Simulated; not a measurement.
# Sc2Al2O2C2VCo, r2SCAN: a self-consistent calculation at fixed positions

Program: an electronic-structure code (development build), plane waves with its own PAW datasets. The cell is a stack of two films. It was generated, and needn't be a real material.

## Input

Lengths are in Å, energies in eV and positions fractional. Keys for the starting density, mixing and convergence are left out.

```yaml
crystal:
  lattice:
    - [3.055155, 0.036591, 0.008986]
    - [0.844206, 2.846338, -0.014851]
    - [0.040753, -0.084142, 14.222045]
  atoms:
    - { symbol: Sc, position: [0.162037, 0.708984, 0.22493] }
    - { symbol: Sc, position: [0.53311, 0.010526, 0.607162] }
    - { symbol: Al, position: [0.817811, 0.343773, 0.406843] }
    - { symbol: Al, position: [0.572238, 0.958549, 0.075996] }
    - { symbol: O, position: [0.207632, 0.679392, 0.675512] }
    - { symbol: O, position: [0.841462, 0.344928, 0.539777] }
    - { symbol: C, position: [0.802648, 0.374482, 0.123789] }
    - { symbol: C, position: [0.492911, 0.046821, 0.345207] }
    - { symbol: V, position: [0.942012, 0.177499, 0.923366] }
    - { symbol: Co, position: [0.414487, 0.695501, 0.829716] }
kpoints:
  mp_grid: { grid: [6, 6, 2], shift: [0.5, 0.0, 0.5] }
magnetization:
  spin_polarized: false
scf:
  occupations: { method: gaussian, width: 0.0278 }
  lower_state_search: "off"
hamiltonian:
  pseudopotentials: { kind: paw }
  xc: r2scan
basis:
  ecutwfc: 500
```

## Result

- Free energy: -15053.4769 eV per cell, -1505.3477 eV per atom (its zero depends on the PAW datasets)
- Energy extrapolated to zero smearing: -15053.4753 eV per cell
- Valence electrons: 78
- k-points at the start of the run: 36
- Spin: not polarised

Electrons near each atom are the smooth valence density's integral over a sphere (radii in Å: Sc 1.40, Al 1.40, O 0.95, C 1.06, V 1.40, Co 1.39). The spheres may overlap, only waves up to 11 Å⁻¹ are summed, and the values aren't ionic charges.

| Atom | Electrons |
|---|---|
| Sc 1 | 9.85 |
| Sc 2 | 10.61 |
| Al 3 | 3.11 |
| Al 4 | 3.40 |
| O 5 | 5.77 |
| O 6 | 5.90 |
| C 7 | 4.16 |
| C 8 | 3.92 |
| V 9 | 12.28 |
| Co 10 | 16.67 |

Long-wave Fourier components of the smooth valence density, as its integral over the cell times exp(-iG·r), in electrons:

| h k l | d, Å | Re | Im |
|---|---|---|---|
| 0 0 1 | 14.221 | 4.97 | 14.6 |
| 0 0 2 | 7.111 | -6.50 | 3.34 |
| 0 0 3 | 4.740 | -10.8 | 21.3 |
| 0 0 4 | 3.555 | -14.7 | -4.21 |
| 1 0 0 | 2.918 | -4.21 | -5.11 |
| 1 0 1 | 2.864 | 8.31 | -11.8 |
| 1 0 -1 | 2.854 | 2.14 | 7.05 |
| 0 0 5 | 2.844 | 4.86 | -5.37 |
| 0 1 0 | 2.836 | 0.34 | 7.49 |
| 0 1 -1 | 2.788 | 2.75 | 1.57 |
| 0 1 1 | 2.775 | -7.83 | 1.98 |
| 1 0 2 | 2.709 | 10.5 | 12.9 |
| 1 0 -2 | 2.691 | 4.21 | 18.3 |
| 0 1 -2 | 2.645 | 6.75 | -20.2 |

This state isn't known to be the ground state.
